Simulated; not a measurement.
# Co4Pt8Cr4, a composed functional: a self-consistent calculation at fixed positions

Program: an electronic-structure code (development build), plane waves with its own PAW datasets. The cell is strained, with displaced atoms. It was generated, and needn't be a real material.

## Input

Lengths are in Å, energies in eV and positions fractional. Keys for the starting density, mixing and convergence are left out.

```yaml
crystal:
  lattice:
    - [7.647131, 0.387231, -0.01398]
    - [0.186759, 3.942726, 3.794581]
    - [-0.200472, -3.858904, 3.709126]
  atoms:
    - { symbol: Co, position: [0.256775, 0.731128, 0.287115] }
    - { symbol: Co, position: [0.262361, 0.285728, 0.727169] }
    - { symbol: Co, position: [0.712668, 0.799787, 0.227854] }
    - { symbol: Co, position: [0.771163, 0.261123, 0.743196] }
    - { symbol: Pt, position: [0.987552, 0.5565, 0.009761] }
    - { symbol: Pt, position: [0.994171, 0.971725, 0.488039] }
    - { symbol: Pt, position: [0.493597, 0.472692, 0.98447] }
    - { symbol: Pt, position: [0.491667, 0.98065, 0.486117] }
    - { symbol: Pt, position: [0.210553, 0.2874, 0.258099] }
    - { symbol: Pt, position: [0.283315, 0.749207, 0.764188] }
    - { symbol: Pt, position: [0.759687, 0.210422, 0.207634] }
    - { symbol: Pt, position: [0.765191, 0.714614, 0.768051] }
    - { symbol: Cr, position: [0.033491, 0.002177, 0.029076] }
    - { symbol: Cr, position: [0.99025, 0.51777, 0.521256] }
    - { symbol: Cr, position: [0.489689, 0.053914, 0.936732] }
    - { symbol: Cr, position: [0.481423, 0.45676, 0.491323] }
kpoints:
  mp_grid: { grid: [3, 4, 4], shift: [0.5, 0.5, 0.0] }
magnetization:
  spin_polarized: false
scf:
  occupations: { method: fermi_dirac }
  lower_state_search: "off"
hamiltonian:
  pseudopotentials: { kind: paw }
  xc: { exchange: { slater: 0.78, rpbe: 0.22 }, correlation: pbe }
basis:
  ecutwfc: 420
```

## Result

- Free energy: -131386.1805 eV per cell, -8211.6363 eV per atom (its zero depends on the PAW datasets)
- Energy extrapolated to zero smearing: -131385.7187 eV per cell
- Valence electrons: 268
- k-points at the start of the run: 24
- Spin: not polarised

Electrons near each atom are the smooth valence density's integral over a sphere (radii in Å: Co 1.39, Pt 1.40, Cr 1.40). The spheres may overlap, only waves up to 11 Å⁻¹ are summed, and the values aren't ionic charges.

| Atom | Electrons |
|---|---|
| Co 1 | 16.98 |
| Co 2 | 17.04 |
| Co 3 | 16.96 |
| Co 4 | 16.76 |
| Pt 5 | 17.49 |
| Pt 6 | 17.13 |
| Pt 7 | 17.32 |
| Pt 8 | 17.15 |
| Pt 9 | 17.28 |
| Pt 10 | 17.27 |
| Pt 11 | 17.19 |
| Pt 12 | 17.41 |
| Cr 13 | 13.66 |
| Cr 14 | 13.63 |
| Cr 15 | 13.86 |
| Cr 16 | 13.57 |

Long-wave Fourier components of the smooth valence density, as its integral over the cell times exp(-iG·r), in electrons:

| h k l | d, Å | Re | Im |
|---|---|---|---|
| 1 0 0 | 7.619 | -0.57 | -3.66 |
| 0 1 0 | 5.459 | -4.15 | 1.21 |
| 0 0 1 | 5.338 | 0.97 | 2.31 |
| 1 1 0 | 4.584 | -0.66 | 14.5 |
| 1 0 -1 | 4.529 | 0.86 | 17.6 |
| 1 -1 0 | 4.304 | -1.60 | 3.25 |
| 1 0 1 | 4.230 | -0.48 | 2.52 |
| 0 1 -1 | 3.885 | -13.3 | 9.04 |
| 2 0 0 | 3.809 | -9.51 | 10.0 |
| 0 1 1 | 3.751 | -1.56 | -13.3 |
| 1 1 -1 | 3.611 | -4.09 | 5.47 |
| 1 -1 -1 | 3.372 | -15.4 | -3.44 |
| 1 1 1 | 3.358 | 6.65 | -3.31 |
| 1 -1 1 | 3.329 | 19.5 | -11.2 |

This state isn't known to be the ground state.
